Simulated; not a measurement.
# Ga4Cl4Te4, PBE: a self-consistent calculation at fixed positions

Program: an electronic-structure code (development build), plane waves with its own PAW datasets. The cell is strained, with displaced atoms. It was generated, and needn't be a real material.

## Input

Lengths are in Å, energies in eV and positions fractional. Keys for the starting density, mixing and convergence are left out.

```yaml
crystal:
  lattice:
    - [5.864098, 0.084393, -0.028053]
    - [0.208617, 14.079567, 0.21032]
    - [-0.019568, 0.059348, 4.152354]
  atoms:
    - { symbol: Ga, position: [0.040636, 0.305095, 0.013771] }
    - { symbol: Ga, position: [0.985372, 0.690195, 0.022332] }
    - { symbol: Ga, position: [0.515253, 0.189804, 0.510437] }
    - { symbol: Ga, position: [0.480628, 0.818108, 0.524405] }
    - { symbol: Cl, position: [0.235397, 0.428586, 0.011135] }
    - { symbol: Cl, position: [0.729469, 0.567213, 0.967442] }
    - { symbol: Cl, position: [0.73967, 0.087027, 0.454313] }
    - { symbol: Cl, position: [0.206845, 0.920932, 0.483422] }
    - { symbol: Te, position: [0.247111, 0.141486, 0.070519] }
    - { symbol: Te, position: [0.772693, 0.830403, 0.982035] }
    - { symbol: Te, position: [0.738336, 0.346904, 0.492083] }
    - { symbol: Te, position: [0.303825, 0.665334, 0.46726] }
kpoints:
  mp_grid: { grid: [3, 2, 4], shift: [0.0, 0.0, 0.0] }
magnetization:
  spin_polarized: false
scf:
  occupations: { method: fermi_dirac, width: 0.0126 }
  lower_state_search: "off"
hamiltonian:
  pseudopotentials: { kind: paw }
  xc: pbe
basis:
  ecutwfc: 420
```

## Result

- Free energy: -47375.8616 eV per cell, -3947.9885 eV per atom (its zero depends on the PAW datasets)
- Energy extrapolated to zero smearing: -47375.8616 eV per cell
- Valence electrons: 144
- k-points at the start of the run: 14
- Spin: not polarised

Electrons near each atom are the smooth valence density's integral over a sphere (radii in Å: Ga 1.40, Cl 1.28, Te 1.40). The spheres may overlap, only waves up to 11 Å⁻¹ are summed, and the values aren't ionic charges.

| Atom | Electrons |
|---|---|
| Ga 1 | 12.18 |
| Ga 2 | 12.15 |
| Ga 3 | 12.56 |
| Ga 4 | 12.30 |
| Cl 5 | 6.27 |
| Cl 6 | 6.17 |
| Cl 7 | 6.44 |
| Cl 8 | 6.26 |
| Te 9 | 14.17 |
| Te 10 | 14.28 |
| Te 11 | 14.10 |
| Te 12 | 14.15 |

Long-wave Fourier components of the smooth valence density, as its integral over the cell times exp(-iG·r), in electrons:

| h k l | d, Å | Re | Im |
|---|---|---|---|
| 0 1 0 | 14.071 | 0.94 | 1.29 |
| 0 2 0 | 7.035 | -42.3 | -0.79 |
| 1 0 0 | 5.862 | -2.63 | -1.32 |
| 1 1 0 | 5.469 | -12.2 | -3.57 |
| 1 -1 0 | 5.356 | -10.8 | -2.14 |
| 0 3 0 | 4.690 | -2.87 | -7.01 |
| 1 2 0 | 4.570 | -22.5 | 3.82 |
| 1 -2 0 | 4.440 | 23.7 | -6.14 |
| 0 0 1 | 4.151 | -0.82 | -8.02 |
| 0 1 1 | 4.013 | -12.1 | 0.37 |
| 0 1 -1 | 3.950 | -2.54 | 3.12 |
| 1 3 0 | 3.716 | 29.3 | -3.10 |
| 0 2 1 | 3.622 | -6.66 | -0.61 |
| 1 -3 0 | 3.611 | 29.7 | -2.59 |

This state isn't known to be the ground state.
